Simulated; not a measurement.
# O2SeHo2, a composed functional: a self-consistent calculation at fixed positions

Program: an electronic-structure code (development build), plane waves with its own PAW datasets. The cell is a known structure type with other elements put in, at an estimated volume. It was generated, and needn't be a real material.

## Input

Lengths are in Å, energies in eV and positions fractional. Keys for the starting density, mixing and convergence are left out.

```yaml
crystal:
  lattice:
    - [3.907805, 0.0, 0.0]
    - [-1.953903, 3.384263, 0.0]
    - [0.0, 0.0, 6.853525]
  atoms:
    - { symbol: O, position: [0.3333, 0.6667, 0.62] }
    - { symbol: O, position: [0.6667, 0.3333, 0.38] }
    - { symbol: Se, position: [0.0, 0.0, 0.0] }
    - { symbol: Ho, position: [0.3333, 0.6667, 0.29], spin: 4.0 }
    - { symbol: Ho, position: [0.6667, 0.3333, 0.71], spin: 4.0 }
kpoints:
  mp_grid: { grid: [3, 3, 2], shift: [0, 0, 0] }
magnetization:
  spin_polarized: true
scf:
  occupations: { method: gaussian, width: 0.0497 }
hamiltonian:
  pseudopotentials: { kind: paw }
  xc:
    exchange: hjs_pbesol
    correlation: pbesol
    exx: { coeff: 0.163, omega: 0.17 }
basis:
  ecutwfc: 420
```

## Result

The hybrid ran on the mesh above. Its free energy and density were then corrected to a 5×5×3 mesh, by adding the change that a PBEsol run showed between the two meshes.

- Free energy: -29022.3190 eV per cell, -5804.4638 eV per atom (its zero depends on the PAW datasets)
- Valence electrons: 70
- Spin: collinear
- Total spin moment of the cell: about 8.0 μB

Electrons near each atom are the smooth valence density's integral over a sphere (radii in Å: O 0.95, Se 1.40, Ho 1.40). The spheres may overlap, only waves up to 11 Å⁻¹ are summed, and the values aren't ionic charges. The spin moments are the program's own, from other spheres that don't overlap.

| Atom | Electrons | Spin moment, μB |
|---|---|---|
| O 1 | 5.69 | 0.00 |
| O 2 | 5.69 | 0.00 |
| Se 3 | 15.17 | 0.00 |
| Ho 4 | 18.77 | 3.94 |
| Ho 5 | 18.77 | 3.94 |

Long-wave Fourier components of the smooth valence density, as its integral over the cell times exp(-iG·r), in electrons:

| h k l | d, Å | Re | Im |
|---|---|---|---|
| 0 0 1 | 6.854 | -2.89 | 0.00 |
| 0 0 2 | 3.427 | -13.0 | 0.00 |
| 0 1 0 | 3.384 | -7.64 | 0.00 |
| 1 0 0 | 3.384 | -7.64 | 0.00 |
| 1 -1 0 | 3.384 | -7.66 | 0.00 |
| 0 1 1 | 3.034 | 35.0 | 0.00 |
| 0 1 -1 | 3.034 | 0.62 | 0.00 |
| 1 0 1 | 3.034 | 0.62 | 0.00 |
| 1 0 -1 | 3.034 | 35.0 | 0.00 |
| 1 -1 1 | 3.034 | 35.0 | 0.00 |
| 1 -1 -1 | 3.034 | 0.63 | 0.00 |
| 1 0 2 | 2.408 | 21.7 | 0.00 |
| 1 0 -2 | 2.408 | 16.0 | 0.00 |
| 0 1 2 | 2.408 | 16.0 | 0.00 |

This state isn't known to be the ground state. An open f shell has many self-consistent states, and a run often ends in a higher one.
